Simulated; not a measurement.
# PbRe3, r2SCAN0: a self-consistent calculation at fixed positions

Program: an electronic-structure code (development build), plane waves with its own PAW datasets. The cell is a known structure type with other elements put in, then strained and with its atoms displaced. It was generated, and needn't be a real material.

## Input

Lengths are in Å, energies in eV and positions fractional. Keys for the starting density, mixing and convergence are left out.

```yaml
crystal:
  lattice:
    - [4.068873, 0.00614, 0.019238]
    - [0.00614, 4.189371, -0.019766]
    - [0.019238, -0.019766, 4.051975]
  atoms:
    - { symbol: Pb, position: [0.030991, 0.989313, 0.033437] }
    - { symbol: Re, position: [0.991805, 0.485899, 0.480264] }
    - { symbol: Re, position: [0.514764, 0.002756, 0.518428] }
    - { symbol: Re, position: [0.522604, 0.513933, 0.993127] }
kpoints:
  mp_grid: { grid: [3, 3, 3], shift: [0, 0, 0] }
magnetization:
  spin_polarized: false
scf:
  occupations: { method: fermi_dirac }
hamiltonian:
  pseudopotentials: { kind: paw }
  xc: r2scan0
basis:
  ecutwfc: 500
```

## Result

The hybrid ran on the mesh above. Its free energy and density were then corrected to a 5×4×5 mesh, by adding the change that an r2SCAN run showed between the two meshes.

- Free energy: -44542.9388 eV per cell, -11135.7347 eV per atom (its zero depends on the PAW datasets)
- Valence electrons: 59
- k-points at the start of the run: 14
- Spin: not polarised

Electrons near each atom are the smooth valence density's integral over a sphere (radii in Å: Pb 1.40, Re 1.40). The spheres may overlap, only waves up to 11 Å⁻¹ are summed, and the values aren't ionic charges.

| Atom | Electrons |
|---|---|
| Pb 1 | 12.42 |
| Re 2 | 13.61 |
| Re 3 | 13.61 |
| Re 4 | 13.58 |

Long-wave Fourier components of the smooth valence density, as its integral over the cell times exp(-iG·r), in electrons:

| h k l | d, Å | Re | Im |
|---|---|---|---|
| 0 1 0 | 4.189 | -0.96 | 0.46 |
| 1 0 0 | 4.069 | -1.07 | 1.19 |
| 0 0 1 | 4.052 | -1.11 | -1.64 |
| 0 1 -1 | 2.926 | -0.82 | 1.97 |
| 1 1 0 | 2.923 | -0.80 | -3.04 |
| 1 -1 0 | 2.914 | -0.86 | -1.44 |
| 0 1 1 | 2.898 | -0.82 | 2.09 |
| 1 0 1 | 2.885 | -1.21 | -5.12 |
| 1 0 -1 | 2.857 | -0.42 | 2.30 |
| 1 -1 1 | 2.381 | 23.0 | -3.25 |
| 1 1 1 | 2.371 | 22.8 | -2.74 |
| 1 1 -1 | 2.370 | 23.4 | -1.03 |
| 1 -1 -1 | 2.351 | 23.2 | -1.58 |
| 0 2 0 | 2.095 | 19.2 | 0.46 |

This state isn't known to be the ground state.
